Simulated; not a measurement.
# Cs5F5, PBE: a self-consistent calculation at fixed positions

Program: an electronic-structure code (development build), plane waves with its own PAW datasets. The cell is a slab in vacuum. It was generated, and needn't be a real material.

## Input

Lengths are in Å, energies in eV and positions fractional. Keys for the starting density, mixing and convergence are left out.

```yaml
crystal:
  lattice:
    - [4.194183, 0.0, 0.0]
    - [-0.335358, 4.145609, 0.0]
    - [0.0, 0.0, 24.882505]
  atoms:
    - { symbol: Cs, position: [0.762015, 0.230337, 0.054873] }
    - { symbol: Cs, position: [0.269724, 0.741223, 0.182734] }
    - { symbol: Cs, position: [0.780729, 0.263903, 0.310858] }
    - { symbol: Cs, position: [0.248848, 0.711311, 0.425854] }
    - { symbol: Cs, position: [0.747371, 0.214372, 0.556132] }
    - { symbol: F, position: [0.237367, 0.7563, 0.06446] }
    - { symbol: F, position: [0.753111, 0.290781, 0.1855] }
    - { symbol: F, position: [0.23966, 0.750577, 0.305909] }
    - { symbol: F, position: [0.758815, 0.254114, 0.42748] }
    - { symbol: F, position: [0.270738, 0.782227, 0.557833] }
kpoints:
  mp_grid: { grid: [4, 4, 1], shift: [0.0, 0.5, 0.0] }
magnetization:
  spin_polarized: false
scf:
  occupations: { method: fermi_dirac }
  lower_state_search: "off"
hamiltonian:
  pseudopotentials: { kind: paw }
  xc: pbe
basis:
  ecutwfc: 420
```

## Result

- Free energy: -32407.4509 eV per cell, -3240.7451 eV per atom (its zero depends on the PAW datasets)
- Energy extrapolated to zero smearing: -32407.4509 eV per cell
- Valence electrons: 80
- k-points at the start of the run: 8
- Spin: not polarised

Electrons near each atom are the smooth valence density's integral over a sphere (radii in Å: Cs 1.40, F 0.96). The spheres may overlap, only waves up to 11 Å⁻¹ are summed, and the values aren't ionic charges.

| Atom | Electrons |
|---|---|
| Cs 1 | 6.70 |
| Cs 2 | 6.72 |
| Cs 3 | 6.72 |
| Cs 4 | 6.72 |
| Cs 5 | 6.71 |
| F 6 | 6.67 |
| F 7 | 6.67 |
| F 8 | 6.68 |
| F 9 | 6.68 |
| F 10 | 6.67 |

Long-wave Fourier components of the smooth valence density, as its integral over the cell times exp(-iG·r), in electrons:

| h k l | d, Å | Re | Im |
|---|---|---|---|
| 0 0 1 | 24.883 | -13.6 | -36.5 |
| 0 0 2 | 12.441 | 10.4 | -9.30 |
| 0 0 3 | 8.294 | -4.20 | -3.29 |
| 0 0 4 | 6.221 | -0.56 | -13.9 |
| 0 0 5 | 4.976 | 6.31 | 0.26 |
| 1 0 0 | 4.181 | 1.23 | -1.54 |
| 0 0 6 | 4.147 | -8.45 | -11.6 |
| 0 1 0 | 4.146 | -0.41 | 1.68 |
| 1 0 1 | 4.123 | 0.86 | -1.99 |
| 1 0 -1 | 4.123 | 0.36 | 1.24 |
| 0 1 1 | 4.089 | -0.97 | 3.81 |
| 0 1 -1 | 4.089 | -0.66 | -2.56 |
| 1 0 2 | 3.963 | -2.48 | 0.91 |
| 1 0 -2 | 3.963 | 1.56 | -2.13 |

This state isn't known to be the ground state.
